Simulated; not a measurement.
# Zr2Br4, a composed functional: a self-consistent calculation at fixed positions

Program: an electronic-structure code (development build), plane waves with its own PAW datasets. The cell is a known structure type with other elements put in, at an estimated volume. It was generated, and needn't be a real material.

## Input

Lengths are in Å, energies in eV and positions fractional. Keys for the starting density, mixing and convergence are left out.

```yaml
crystal:
  lattice:
    - [0.0, 4.561824, 4.561824]
    - [4.561824, 0.0, 4.561824]
    - [4.561824, 4.561824, 0.0]
  atoms:
    - { symbol: Zr, position: [0.0, 0.0, 0.0] }
    - { symbol: Zr, position: [0.25, 0.25, 0.25] }
    - { symbol: Br, position: [0.625, 0.625, 0.625] }
    - { symbol: Br, position: [0.125, 0.625, 0.625] }
    - { symbol: Br, position: [0.625, 0.625, 0.125] }
    - { symbol: Br, position: [0.625, 0.125, 0.625] }
kpoints:
  mp_grid: { grid: [4, 4, 4], shift: [0.0, 0.0, 0.0] }
magnetization:
  spin_polarized: false
scf:
  occupations: { method: fermi_dirac, width: 0.0839 }
  lower_state_search: "off"
hamiltonian:
  pseudopotentials: { kind: paw }
  xc:
    exchange: { pbe: { weight: 1.0, kappa: 1.199, mu: 0.1449 } }
    correlation: lyp
basis:
  ecutwfc: 420
```

## Result

- Free energy: -19243.2625 eV per cell, -3207.2104 eV per atom (its zero depends on the PAW datasets)
- Energy extrapolated to zero smearing: -19243.0725 eV per cell
- Valence electrons: 52
- k-points at the start of the run: 8
- Spin: not polarised

Electrons near each atom are the smooth valence density's integral over a sphere (radii in Å: Zr 1.40, Br 1.40). The spheres may overlap, only waves up to 11 Å⁻¹ are summed, and the values aren't ionic charges.

| Atom | Electrons |
|---|---|
| Zr 1 | 9.58 |
| Zr 2 | 9.58 |
| Br 3 | 5.94 |
| Br 4 | 5.94 |
| Br 5 | 5.94 |
| Br 6 | 5.94 |

Long-wave Fourier components of the smooth valence density, as its integral over the cell times exp(-iG·r), in electrons:

| h k l | d, Å | Re | Im |
|---|---|---|---|
| 0 0 1 | 5.268 | 1.43 | -1.43 |
| 0 1 0 | 5.268 | 1.43 | -1.43 |
| 1 0 0 | 5.268 | 1.43 | -1.43 |
| 1 1 1 | 5.268 | 1.43 | 1.43 |
| 0 1 -1 | 3.226 | 12.5 | 0.00 |
| 1 0 -1 | 3.226 | 12.5 | 0.00 |
| 1 1 2 | 3.226 | 12.5 | 0.00 |
| 1 -1 0 | 3.226 | 12.5 | 0.00 |
| 1 2 1 | 3.226 | 12.5 | 0.00 |
| 2 1 1 | 3.226 | 12.5 | 0.00 |
| 0 1 2 | 2.751 | 8.59 | 8.59 |
| 0 2 1 | 2.751 | 8.59 | 8.59 |
| 1 0 2 | 2.751 | 8.59 | 8.59 |
| 1 -1 1 | 2.751 | 8.59 | -8.59 |

This state isn't known to be the ground state.
